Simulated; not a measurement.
# BaLaZr2F12, r2SCAN: a self-consistent calculation at fixed positions

Program: an electronic-structure code (development build), plane waves with its own PAW datasets. The cell is a crystal's, with a point defect. It was generated, and needn't be a real material.

## Input

Lengths are in Å, energies in eV and positions fractional. Keys for the starting density, mixing and convergence are left out.

```yaml
crystal:
  lattice:
    - [3.646528, 5.501152, 0.153173]
    - [3.698886, -5.536563, -0.109805]
    - [-0.031116, -0.127611, -5.665361]
  atoms:
    - { symbol: Ba, position: [0.242889, 0.745423, 0.564951] }
    - { symbol: La, position: [0.741439, 0.245142, 0.436554] }
    - { symbol: Zr, position: [0.23217, 0.238187, 0.999851] }
    - { symbol: Zr, position: [0.734168, 0.730871, 0.997816] }
    - { symbol: F, position: [0.447156, 0.565759, 0.832167] }
    - { symbol: F, position: [0.069158, 0.92233, 0.841466] }
    - { symbol: F, position: [0.578786, 0.436543, 0.148414] }
    - { symbol: F, position: [0.944359, 0.073165, 0.155873] }
    - { symbol: F, position: [0.676574, 0.923691, 0.74991] }
    - { symbol: F, position: [0.814386, 0.567372, 0.767507] }
    - { symbol: F, position: [0.916891, 0.674287, 0.23941] }
    - { symbol: F, position: [0.562414, 0.822224, 0.257954] }
    - { symbol: F, position: [0.318753, 0.065066, 0.255432] }
    - { symbol: F, position: [0.153491, 0.428005, 0.242548] }
    - { symbol: F, position: [0.069734, 0.318533, 0.771705] }
    - { symbol: F, position: [0.426231, 0.192294, 0.731614] }
kpoints:
  mp_grid: { grid: [3, 3, 3], shift: [0.5, 0.5, 0.5] }
magnetization:
  spin_polarized: false
scf:
  occupations: { method: fermi_dirac, width: 0.0808 }
  lower_state_search: "off"
hamiltonian:
  pseudopotentials: { kind: paw }
  xc: r2scan
basis:
  ecutwfc: 500
```

## Result

- Free energy: -30364.2411 eV per cell, -1897.7651 eV per atom (its zero depends on the PAW datasets)
- Energy extrapolated to zero smearing: -30364.1610 eV per cell
- Valence electrons: 129
- k-points at the start of the run: 14
- Spin: not polarised

Electrons near each atom are the smooth valence density's integral over a sphere (radii in Å: Ba 1.40, La 1.40, Zr 1.40, F 0.96). The spheres may overlap, only waves up to 11 Å⁻¹ are summed, and the values aren't ionic charges.

| Atom | Electrons |
|---|---|
| Ba 1 | 7.38 |
| La 2 | 8.09 |
| Zr 3 | 10.57 |
| Zr 4 | 10.74 |
| F 5 | 6.85 |
| F 6 | 6.80 |
| F 7 | 6.84 |
| F 8 | 6.81 |
| F 9 | 6.79 |
| F 10 | 6.80 |
| F 11 | 6.83 |
| F 12 | 6.75 |
| F 13 | 6.79 |
| F 14 | 6.76 |
| F 15 | 6.85 |
| F 16 | 6.75 |

Long-wave Fourier components of the smooth valence density, as its integral over the cell times exp(-iG·r), in electrons:

| h k l | d, Å | Re | Im |
|---|---|---|---|
| 0 1 0 | 6.141 | -1.34 | -0.62 |
| 1 0 0 | 6.085 | 0.48 | 1.83 |
| 0 0 1 | 5.660 | 20.3 | 0.31 |
| 1 -1 0 | 5.514 | 20.9 | -1.35 |
| 1 0 -1 | 4.220 | 1.69 | 2.08 |
| 0 1 1 | 4.196 | -4.05 | -0.31 |
| 0 1 -1 | 4.129 | -1.06 | 1.66 |
| 1 0 1 | 4.073 | 4.11 | -0.99 |
| 1 -1 -1 | 4.045 | 34.1 | -2.87 |
| 1 -1 1 | 3.861 | 33.5 | 2.79 |
| 1 1 0 | 3.672 | -17.6 | -5.59 |
| 1 -2 0 | 3.301 | -0.99 | 0.29 |
| 2 -1 0 | 3.274 | 0.05 | 1.28 |
| 1 1 -1 | 3.097 | -5.28 | -5.66 |

This state isn't known to be the ground state.
